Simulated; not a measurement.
# Mo6NaSe8, a composed functional: a self-consistent calculation at fixed positions

Program: an electronic-structure code (development build), plane waves with its own PAW datasets. The cell matches entry 4303149 of the Crystallography Open Database, at 1.020 times its volume per atom.

## Input

Lengths are in Å, energies in eV and positions fractional. Keys for the starting density, mixing and convergence are left out.

```yaml
crystal:
  lattice:
    - [4.818387, 2.781899, 3.931758]
    - [-4.818387, 2.781899, 3.931758]
    - [0.0, -5.563797, 3.931758]
  atoms:
    - { symbol: Mo, position: [0.4154, 0.5592, 0.2329] }
    - { symbol: Mo, position: [0.2329, 0.4154, 0.5592] }
    - { symbol: Mo, position: [0.5592, 0.2329, 0.4154] }
    - { symbol: Mo, position: [0.5846, 0.4408, 0.7671] }
    - { symbol: Mo, position: [0.7671, 0.5846, 0.4408] }
    - { symbol: Mo, position: [0.4408, 0.7671, 0.5846] }
    - { symbol: Na, position: [0.0, 0.0, 0.0] }
    - { symbol: Se, position: [0.7559, 0.3755, 0.1187] }
    - { symbol: Se, position: [0.1187, 0.7559, 0.3755] }
    - { symbol: Se, position: [0.3755, 0.1187, 0.7559] }
    - { symbol: Se, position: [0.2441, 0.6245, 0.8813] }
    - { symbol: Se, position: [0.8813, 0.2441, 0.6245] }
    - { symbol: Se, position: [0.6245, 0.8813, 0.2441] }
    - { symbol: Se, position: [0.2288, 0.2288, 0.2288] }
    - { symbol: Se, position: [0.7712, 0.7712, 0.7712] }
kpoints:
  mp_grid: { grid: [3, 3, 3], shift: [0.5, 0.5, 0.5] }
magnetization:
  spin_polarized: false
scf:
  occupations: { method: fermi_dirac }
  lower_state_search: "off"
hamiltonian:
  pseudopotentials: { kind: paw }
  xc: { exchange: r2scan, correlation: pbesol }
total_charge: 1
basis:
  ecutwfc: 500
```

## Result

- Free energy: -75233.0981 eV per cell, -5015.5399 eV per atom (its zero depends on the PAW datasets)
- Energy extrapolated to zero smearing: -75232.9548 eV per cell
- Valence electrons: 220
- k-points at the start of the run: 6
- Spin: not polarised

Electrons near each atom are the smooth valence density's integral over a sphere (radii in Å: Mo 1.40, Na 1.40, Se 1.40). The spheres may overlap, only waves up to 11 Å⁻¹ are summed, and the values aren't ionic charges.

| Atom | Electrons |
|---|---|
| Mo 1 | 12.65 |
| Mo 2 | 12.65 |
| Mo 3 | 12.65 |
| Mo 4 | 12.65 |
| Mo 5 | 12.65 |
| Mo 6 | 12.65 |
| Na 7 | 8.29 |
| Se 8 | 15.12 |
| Se 9 | 15.12 |
| Se 10 | 15.12 |
| Se 11 | 15.12 |
| Se 12 | 15.12 |
| Se 13 | 15.12 |
| Se 14 | 15.13 |
| Se 15 | 15.13 |

Long-wave Fourier components of the smooth valence density, as its integral over the cell times exp(-iG·r), in electrons:

| h k l | d, Å | Re | Im |
|---|---|---|---|
| 0 0 1 | 6.813 | -27.4 | 0.00 |
| 0 1 0 | 6.813 | -27.4 | 0.00 |
| 1 0 0 | 6.813 | -27.4 | 0.00 |
| 0 1 -1 | 4.818 | 8.76 | 0.00 |
| 1 0 -1 | 4.818 | 8.76 | 0.00 |
| 1 -1 0 | 4.818 | 8.76 | 0.00 |
| 0 1 1 | 4.816 | 6.17 | 0.00 |
| 1 0 1 | 4.816 | 6.17 | 0.00 |
| 1 1 0 | 4.816 | 6.17 | 0.00 |
| 1 1 -1 | 3.934 | 9.88 | 0.00 |
| 1 -1 1 | 3.934 | 9.88 | 0.00 |
| 1 -1 -1 | 3.934 | 9.88 | 0.00 |
| 1 1 1 | 3.932 | 12.2 | 0.00 |
| 0 0 2 | 3.406 | -32.8 | 0.00 |

This state isn't known to be the ground state.
